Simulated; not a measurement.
# Ag2Cd4Ga2S8, a composed functional: a self-consistent calculation at fixed positions

Program: an electronic-structure code (development build), plane waves with its own PAW datasets. The cell is strained, with displaced atoms. It was generated, and needn't be a real material.

## Input

Lengths are in Å, energies in eV and positions fractional. Keys for the starting density, mixing and convergence are left out.

```yaml
crystal:
  lattice:
    - [8.162168, -0.051226, -0.01519]
    - [-0.043674, 6.995108, 0.017386]
    - [-0.012319, 0.016539, 6.507719]
  atoms:
    - { symbol: Ag, position: [0.980046, 0.36803, 0.531715] }
    - { symbol: Ag, position: [0.462644, 0.686175, 0.041772] }
    - { symbol: Cd, position: [0.238909, 0.799054, 0.533613] }
    - { symbol: Cd, position: [0.216918, 0.17456, 0.991452] }
    - { symbol: Cd, position: [0.756847, 0.82972, 0.510719] }
    - { symbol: Cd, position: [0.770361, 0.184626, 0.991718] }
    - { symbol: Ga, position: [0.502173, 0.332798, 0.496315] }
    - { symbol: Ga, position: [0.023319, 0.671995, 0.995155] }
    - { symbol: S, position: [0.246218, 0.151963, 0.425454] }
    - { symbol: S, position: [0.221666, 0.820009, 0.902038] }
    - { symbol: S, position: [0.733631, 0.197238, 0.394059] }
    - { symbol: S, position: [0.74575, 0.812814, 0.914908] }
    - { symbol: S, position: [0.02074, 0.681004, 0.353001] }
    - { symbol: S, position: [0.479848, 0.32023, 0.888865] }
    - { symbol: S, position: [0.475697, 0.638549, 0.417437] }
    - { symbol: S, position: [0.00594, 0.347399, 0.891837] }
kpoints:
  mp_grid: { grid: [3, 3, 3], shift: [0.0, 0.5, 0.0] }
magnetization:
  spin_polarized: false
scf:
  occupations: { method: fermi_dirac, width: 0.0477 }
  lower_state_search: "off"
hamiltonian:
  pseudopotentials: { kind: paw }
  xc:
    exchange: { pbe: { weight: 1.0, kappa: 0.59, mu: 0.1495 } }
    correlation: pbe
basis:
  ecutwfc: 420
```

## Result

- Free energy: -62437.3455 eV per cell, -3902.3341 eV per atom (its zero depends on the PAW datasets)
- Energy extrapolated to zero smearing: -62437.3455 eV per cell
- Valence electrons: 192
- k-points at the start of the run: 14
- Spin: not polarised

Electrons near each atom are the smooth valence density's integral over a sphere (radii in Å: Ag 1.40, Cd 1.40, Ga 1.40, S 1.32). The spheres may overlap, only waves up to 11 Å⁻¹ are summed, and the values aren't ionic charges.

| Atom | Electrons |
|---|---|
| Ag 1 | 18.15 |
| Ag 2 | 18.11 |
| Cd 3 | 19.04 |
| Cd 4 | 18.93 |
| Cd 5 | 18.60 |
| Cd 6 | 18.77 |
| Ga 7 | 12.16 |
| Ga 8 | 12.43 |
| S 9 | 5.23 |
| S 10 | 5.70 |
| S 11 | 5.36 |
| S 12 | 5.22 |
| S 13 | 5.48 |
| S 14 | 5.26 |
| S 15 | 5.46 |
| S 16 | 5.67 |

Long-wave Fourier components of the smooth valence density, as the integral over the cell of the density times exp(-iG·r), in electrons:

| h k l | d, Å | Re | Im |
|---|---|---|---|
| 1 0 0 | 8.162 | 8.93 | -5.62 |
| 0 1 0 | 6.995 | -1.92 | 3.79 |
| 0 0 1 | 6.508 | 0.45 | 5.88 |
| 1 -1 0 | 5.344 | -10.0 | 11.3 |
| 1 1 0 | 5.279 | 8.66 | -5.89 |
| 1 0 -1 | 5.097 | -4.97 | -14.0 |
| 1 0 1 | 5.079 | -1.53 | 1.34 |
| 0 1 1 | 4.776 | 9.91 | -11.8 |
| 0 1 -1 | 4.753 | 1.88 | -15.3 |
| 1 -1 -1 | 4.143 | 2.83 | 11.7 |
| 1 -1 1 | 4.117 | 6.06 | 4.47 |
| 1 1 1 | 4.102 | 7.84 | -10.7 |
| 1 1 -1 | 4.097 | 6.27 | -3.76 |
| 2 0 0 | 4.081 | -13.1 | 2.36 |

This state isn't known to be the ground state.
